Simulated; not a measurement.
# Sn4Lu4Ag4, r2SCAN: a self-consistent calculation at fixed positions

Program: an electronic-structure code (development build), plane waves with its own PAW datasets. The cell is disordered. It was generated, and needn't be a real material.

## Input

Lengths are in Å, energies in eV and positions fractional. Keys for the starting density, mixing and convergence are left out.

```yaml
crystal:
  lattice:
    - [6.137758, -1.287854, 1.051605]
    - [-0.741333, 6.891937, -0.238589]
    - [0.503952, -1.583844, 6.874221]
  atoms:
    - { symbol: Sn, position: [0.228803, 0.800184, 0.391711] }
    - { symbol: Sn, position: [0.82399, 0.726302, 0.310173] }
    - { symbol: Sn, position: [0.171044, 0.85032, 0.058302] }
    - { symbol: Sn, position: [0.363043, 0.978468, 0.734089] }
    - { symbol: Lu, position: [0.582444, 0.736542, 0.027088] }
    - { symbol: Lu, position: [0.123721, 0.430463, 0.86446] }
    - { symbol: Lu, position: [0.824422, 0.503916, 0.60405] }
    - { symbol: Lu, position: [0.838612, 0.000939, 0.688083] }
    - { symbol: Ag, position: [0.405765, 0.209451, 0.482902] }
    - { symbol: Ag, position: [0.698639, 0.27323, 0.136165] }
    - { symbol: Ag, position: [0.276111, 0.251451, 0.111389] }
    - { symbol: Ag, position: [0.432077, 0.611083, 0.537726] }
kpoints:
  mp_grid: { grid: [3, 3, 3], shift: [0.5, 0.0, 0.5] }
magnetization:
  spin_polarized: false
scf:
  occupations: { method: fermi_dirac }
  lower_state_search: "off"
hamiltonian:
  pseudopotentials: { kind: paw }
  xc: r2scan
basis:
  ecutwfc: 500
```

## Result

- Free energy: -113539.4118 eV per cell, -9461.6176 eV per atom (its zero depends on the PAW datasets)
- Energy extrapolated to zero smearing: -113539.2889 eV per cell
- Valence electrons: 232
- k-points at the start of the run: 14
- Spin: not polarised

Electrons near each atom are the smooth valence density's integral over a sphere (radii in Å: Sn 1.40, Lu 1.40, Ag 1.40). The spheres may overlap, only waves up to 11 Å⁻¹ are summed, and the values aren't ionic charges.

| Atom | Electrons |
|---|---|
| Sn 1 | 12.70 |
| Sn 2 | 12.75 |
| Sn 3 | 12.79 |
| Sn 4 | 12.59 |
| Lu 5 | 22.93 |
| Lu 6 | 22.95 |
| Lu 7 | 22.87 |
| Lu 8 | 22.94 |
| Ag 9 | 18.27 |
| Ag 10 | 18.08 |
| Ag 11 | 18.13 |
| Ag 12 | 18.36 |

Long-wave Fourier components of the smooth valence density, as the integral over the cell of the density times exp(-iG·r), in electrons:

| h k l | d, Å | Re | Im |
|---|---|---|---|
| 0 0 1 | 6.669 | -2.53 | 14.7 |
| 0 1 0 | 6.467 | -12.7 | 8.58 |
| 1 0 0 | 5.910 | -14.6 | -3.55 |
| 0 1 -1 | 5.175 | 1.44 | -6.19 |
| 1 -1 0 | 5.055 | 6.47 | -2.92 |
| 1 0 1 | 4.973 | -1.20 | 8.10 |
| 1 -1 1 | 4.886 | -33.0 | 20.5 |
| 0 1 1 | 4.247 | 5.14 | -7.49 |
| 1 0 -1 | 4.023 | 10.3 | -29.1 |
| 1 1 0 | 3.894 | -17.5 | -9.13 |
| 1 -1 -1 | 3.506 | 31.0 | 35.2 |
| 1 1 1 | 3.394 | -12.7 | -18.6 |
| 1 -1 2 | 3.341 | -3.81 | -12.8 |
| 0 0 2 | 3.335 | 25.5 | -41.4 |

This state isn't known to be the ground state.
